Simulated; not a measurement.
# ClPtGe3, Hartree-Fock: a self-consistent calculation at fixed positions

Program: an electronic-structure code (development build), plane waves with its own PAW datasets. The cell is a known structure type with other elements put in, at an estimated volume. It was generated, and needn't be a real material.

## Input

Lengths are in Å, energies in eV and positions fractional. Keys for the starting density, mixing and convergence are left out.

```yaml
crystal:
  lattice:
    - [0.0, 4.432534, 0.0]
    - [4.432534, 0.0, 0.0]
    - [2.216267, 2.216267, -4.970089]
  atoms:
    - { symbol: Cl, position: [0.0, 0.0, 0.0] }
    - { symbol: Pt, position: [0.6479, 0.6479, 0.7042] }
    - { symbol: Ge, position: [0.4004, 0.4004, 0.1992] }
    - { symbol: Ge, position: [0.7537, 0.2537, 0.4926] }
    - { symbol: Ge, position: [0.2537, 0.7537, 0.4926] }
kpoints:
  mp_grid: { grid: [3, 3, 2], shift: [0, 0, 0] }
magnetization:
  spin_polarized: false
scf:
  occupations: { method: fermi_dirac, width: 0.0209 }
hamiltonian:
  pseudopotentials: { kind: paw }
  xc: hf
basis:
  ecutwfc: 420
```

## Result

The hybrid ran on the mesh above. Its free energy and density were then corrected to a 5×5×4 mesh, by adding the change that a PBE run showed between the two meshes.

- Free energy: -26221.9226 eV per cell, -5244.3845 eV per atom (its zero depends on the PAW datasets)
- Valence electrons: 67
- k-points at the start of the run: 8
- Spin: not polarised

Electrons near each atom are the smooth valence density's integral over a sphere (radii in Å: Cl 1.28, Pt 1.40, Ge 1.40). The spheres may overlap, only waves up to 11 Å⁻¹ are summed, and the values aren't ionic charges.

| Atom | Electrons |
|---|---|
| Cl 1 | 6.25 |
| Pt 2 | 17.33 |
| Ge 3 | 12.85 |
| Ge 4 | 12.87 |
| Ge 5 | 12.87 |

Long-wave Fourier components of the smooth valence density, as its integral over the cell times exp(-iG·r), in electrons:

| h k l | d, Å | Re | Im |
|---|---|---|---|
| 0 0 1 | 4.970 | -18.6 | 1.86 |
| 0 1 0 | 4.048 | -12.2 | 4.38 |
| 0 1 1 | 4.048 | -12.1 | -4.39 |
| 1 0 0 | 4.048 | -12.2 | 4.38 |
| 1 0 1 | 4.048 | -12.1 | -4.39 |
| 1 1 1 | 3.134 | 5.49 | 0.02 |
| 1 -1 0 | 3.134 | 5.56 | 0.00 |
| 0 1 2 | 2.654 | 14.8 | 5.13 |
| 0 1 -1 | 2.654 | 14.8 | -5.22 |
| 1 0 2 | 2.654 | 14.8 | 5.13 |
| 1 0 -1 | 2.654 | 14.8 | -5.22 |
| 1 1 0 | 2.651 | 20.7 | -1.61 |
| 1 1 2 | 2.651 | 20.7 | 1.67 |
| 1 -1 1 | 2.651 | 20.7 | 1.64 |

This state isn't known to be the ground state.
